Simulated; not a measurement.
# Si4Re4, PBE: a self-consistent calculation at fixed positions

Program: an electronic-structure code (development build), plane waves with its own PAW datasets. The cell is a crystal's, with a point defect. It was generated, and needn't be a real material.

## Input

Lengths are in Å, energies in eV and positions fractional. Keys for the starting density, mixing and convergence are left out.

```yaml
crystal:
  lattice:
    - [5.017811, 0.019216, -0.045824]
    - [0.019216, 4.693087, 0.078864]
    - [-0.045824, 0.078864, 4.539522]
  atoms:
    - { symbol: Si, position: [0.139149, 0.130813, 0.133838] }
    - { symbol: Re, position: [0.347233, 0.877068, 0.652424] }
    - { symbol: Re, position: [0.651902, 0.360244, 0.847452] }
    - { symbol: Re, position: [0.863947, 0.640264, 0.354004] }
    - { symbol: Re, position: [0.829785, 0.843302, 0.833122] }
    - { symbol: Si, position: [0.657679, 0.162693, 0.331723] }
    - { symbol: Si, position: [0.341998, 0.666899, 0.156017] }
    - { symbol: Si, position: [0.163383, 0.339761, 0.667535] }
kpoints:
  mp_grid: { grid: [4, 4, 4], shift: [0.0, 0.0, 0.0] }
magnetization:
  spin_polarized: false
scf:
  occupations: { method: fermi_dirac }
  lower_state_search: "off"
hamiltonian:
  pseudopotentials: { kind: paw }
  xc: pbe
basis:
  ecutwfc: 420
```

## Result

- Free energy: -46013.6026 eV per cell, -5751.7003 eV per atom (its zero depends on the PAW datasets)
- Energy extrapolated to zero smearing: -46013.5533 eV per cell
- Valence electrons: 76
- k-points at the start of the run: 36
- Spin: not polarised

Electrons near each atom are the smooth valence density's integral over a sphere (radii in Å: Si 1.40, Re 1.40). The spheres may overlap, only waves up to 11 Å⁻¹ are summed, and the values aren't ionic charges.

| Atom | Electrons |
|---|---|
| Si 1 | 3.86 |
| Re 2 | 14.18 |
| Re 3 | 14.22 |
| Re 4 | 14.20 |
| Re 5 | 14.40 |
| Si 6 | 4.06 |
| Si 7 | 3.94 |
| Si 8 | 4.07 |

Long-wave Fourier components of the smooth valence density, as the integral over the cell of the density times exp(-iG·r), in electrons:

| h k l | d, Å | Re | Im |
|---|---|---|---|
| 1 0 0 | 5.017 | -0.01 | 15.3 |
| 0 1 0 | 4.691 | 0.38 | 14.0 |
| 0 0 1 | 4.537 | -0.68 | 15.9 |
| 1 1 0 | 3.441 | -2.44 | -1.65 |
| 1 -1 0 | 3.412 | -0.84 | -16.8 |
| 1 0 -1 | 3.398 | -0.17 | 15.7 |
| 1 0 1 | 3.333 | -2.46 | -1.27 |
| 0 1 1 | 3.318 | -1.02 | 1.14 |
| 0 1 -1 | 3.207 | -0.57 | -14.9 |
| 1 -1 -1 | 2.778 | 6.16 | 2.78 |
| 1 1 1 | 2.757 | 8.13 | 14.6 |
| 1 1 -1 | 2.726 | 6.02 | -2.11 |
| 1 -1 1 | 2.678 | 6.89 | 0.17 |
| 2 0 0 | 2.509 | -9.79 | 11.1 |

This state isn't known to be the ground state.
